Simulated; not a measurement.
# Te10Hf2, PBE: a self-consistent calculation at fixed positions

Program: an electronic-structure code (development build), plane waves with its own PAW datasets. The cell is disordered. It was generated, and needn't be a real material.

## Input

Lengths are in Å, energies in eV and positions fractional. Keys for the starting density, mixing and convergence are left out.

```yaml
crystal:
  lattice:
    - [7.143271, -1.228845, -0.551015]
    - [1.041183, 6.820359, -0.252595]
    - [-0.203685, 1.670535, 7.97815]
  atoms:
    - { symbol: Te, position: [0.659549, 0.081419, 0.783942] }
    - { symbol: Te, position: [0.94085, 0.802088, 0.040425] }
    - { symbol: Te, position: [0.197354, 0.472502, 0.273869] }
    - { symbol: Te, position: [0.022095, 0.257989, 0.975035] }
    - { symbol: Te, position: [0.528641, 0.230865, 0.099054] }
    - { symbol: Te, position: [0.999975, 0.597889, 0.574088] }
    - { symbol: Hf, position: [0.537608, 0.549575, 0.606313] }
    - { symbol: Hf, position: [0.196289, 0.140538, 0.633486] }
    - { symbol: Te, position: [0.584107, 0.656823, 0.196] }
    - { symbol: Te, position: [0.282405, 0.694011, 0.880025] }
    - { symbol: Te, position: [0.274367, 0.922271, 0.295665] }
    - { symbol: Te, position: [0.854014, 0.99749, 0.34743] }
kpoints:
  mp_grid: { grid: [3, 3, 3], shift: [0.5, 0.0, 0.5] }
magnetization:
  spin_polarized: false
scf:
  occupations: { method: fermi_dirac }
  lower_state_search: "off"
hamiltonian:
  pseudopotentials: { kind: paw }
  xc: pbe
basis:
  ecutwfc: 420
```

## Result

- Free energy: -101237.1297 eV per cell, -8436.4275 eV per atom (its zero depends on the PAW datasets)
- Energy extrapolated to zero smearing: -101236.9295 eV per cell
- Valence electrons: 212
- k-points at the start of the run: 14
- Spin: not polarised

Electrons near each atom are the smooth valence density's integral over a sphere (radii in Å: Te 1.40, Hf 1.40). The spheres may overlap, only waves up to 11 Å⁻¹ are summed, and the values aren't ionic charges.

| Atom | Electrons |
|---|---|
| Te 1 | 13.94 |
| Te 2 | 13.96 |
| Te 3 | 13.97 |
| Te 4 | 13.94 |
| Te 5 | 13.92 |
| Te 6 | 13.95 |
| Hf 7 | 23.47 |
| Hf 8 | 23.48 |
| Te 9 | 13.96 |
| Te 10 | 13.97 |
| Te 11 | 13.96 |
| Te 12 | 13.94 |

Long-wave Fourier components of the smooth valence density, as its integral over the cell times exp(-iG·r), in electrons:

| h k l | d, Å | Re | Im |
|---|---|---|---|
| 0 0 1 | 7.974 | -3.84 | -0.32 |
| 1 0 0 | 7.204 | 0.75 | -22.1 |
| 0 1 0 | 6.812 | -1.12 | 4.86 |
| 1 0 -1 | 5.737 | -0.66 | 11.9 |
| 0 1 1 | 5.652 | 24.5 | -6.23 |
| 1 0 1 | 5.025 | 5.90 | 6.83 |
| 1 1 0 | 4.964 | 12.8 | 1.77 |
| 1 -1 0 | 4.935 | 24.7 | 8.36 |
| 0 1 -1 | 4.809 | -5.23 | 1.26 |
| 1 -1 -1 | 4.652 | -25.4 | 8.67 |
| 1 1 1 | 4.266 | 15.9 | 20.3 |
| 1 1 -1 | 4.164 | -7.31 | 18.6 |
| 0 0 2 | 3.987 | -9.09 | -32.0 |
| 1 -1 1 | 3.853 | -20.1 | 4.85 |

This state isn't known to be the ground state.
